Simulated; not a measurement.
# Rb2O10Re2C2, r2SCAN: a self-consistent calculation at fixed positions

Program: an electronic-structure code (development build), plane waves with its own PAW datasets. The cell is a known structure type with other elements put in, then strained and with its atoms displaced. It was generated, and needn't be a real material.

## Input

Lengths are in Å, energies in eV and positions fractional. Keys for the starting density, mixing and convergence are left out.

```yaml
crystal:
  lattice:
    - [2.445074, 4.214803, 0.011407]
    - [-2.473057, 4.230959, 0.008894]
    - [0.005134, 0.023946, 9.993129]
  atoms:
    - { symbol: Rb, position: [0.009335, 0.990088, 0.997514] }
    - { symbol: Rb, position: [0.002871, 0.004404, 0.499778] }
    - { symbol: O, position: [0.328742, 0.331918, 0.432974] }
    - { symbol: O, position: [0.668747, 0.661248, 0.931163] }
    - { symbol: O, position: [0.328123, 0.335301, 0.06786] }
    - { symbol: O, position: [0.67032, 0.670397, 0.567931] }
    - { symbol: Re, position: [0.351607, 0.328969, 0.249226] }
    - { symbol: Re, position: [0.66694, 0.656456, 0.746509] }
    - { symbol: O, position: [0.830146, 0.803658, 0.248252] }
    - { symbol: O, position: [0.196333, 0.621943, 0.751318] }
    - { symbol: O, position: [0.373733, 0.816845, 0.24625] }
    - { symbol: O, position: [0.194061, 0.181762, 0.75101] }
    - { symbol: O, position: [0.807367, 0.376522, 0.249497] }
    - { symbol: O, position: [0.619106, 0.184787, 0.750974] }
    - { symbol: C, position: [0.657947, 0.666091, 0.255906] }
    - { symbol: C, position: [0.343323, 0.331634, 0.74202] }
kpoints:
  mp_grid: { grid: [4, 4, 2], shift: [0.5, 0.0, 0.5] }
magnetization:
  spin_polarized: false
scf:
  occupations: { method: fermi_dirac }
  lower_state_search: "off"
hamiltonian:
  pseudopotentials: { kind: paw }
  xc: r2scan
total_charge: -2
basis:
  ecutwfc: 500
```

## Result

- Free energy: -34482.6782 eV per cell, -2155.1674 eV per atom (its zero depends on the PAW datasets)
- Energy extrapolated to zero smearing: -34482.5684 eV per cell
- Valence electrons: 118
- k-points at the start of the run: 16
- Spin: not polarised

Electrons near each atom are the smooth valence density's integral over a sphere (radii in Å: Rb 1.40, O 0.95, Re 1.40, C 1.06). The spheres may overlap, only waves up to 11 Å⁻¹ are summed, and the values aren't ionic charges.

| Atom | Electrons |
|---|---|
| Rb 1 | 7.54 |
| Rb 2 | 7.54 |
| O 3 | 5.73 |
| O 4 | 5.72 |
| O 5 | 5.74 |
| O 6 | 5.77 |
| Re 7 | 14.17 |
| Re 8 | 14.22 |
| O 9 | 5.96 |
| O 10 | 6.07 |
| O 11 | 6.12 |
| O 12 | 6.04 |
| O 13 | 6.08 |
| O 14 | 6.20 |
| C 15 | 6.47 |
| C 16 | 6.82 |

Long-wave Fourier components of the smooth valence density, as its integral over the cell times exp(-iG·r), in electrons:

| h k l | d, Å | Re | Im |
|---|---|---|---|
| 0 0 1 | 9.993 | -0.22 | 0.18 |
| 0 0 2 | 4.997 | -34.4 | -0.64 |
| 0 1 0 | 4.262 | -12.0 | -0.23 |
| 1 0 0 | 4.238 | -12.6 | -0.37 |
| 1 1 0 | 4.223 | -10.3 | 0.05 |
| 0 1 1 | 3.923 | -8.83 | -0.02 |
| 0 1 -1 | 3.918 | 8.68 | 0.73 |
| 1 0 1 | 3.906 | -8.42 | -0.50 |
| 1 0 -1 | 3.897 | 8.63 | -0.51 |
| 1 1 1 | 3.897 | 10.2 | -0.14 |
| 1 1 -1 | 3.883 | -9.12 | 0.75 |
| 0 0 3 | 3.331 | 0.09 | 0.23 |
| 0 1 2 | 3.245 | 13.9 | 0.62 |
| 0 1 -2 | 3.240 | 13.2 | 0.21 |

This state isn't known to be the ground state.
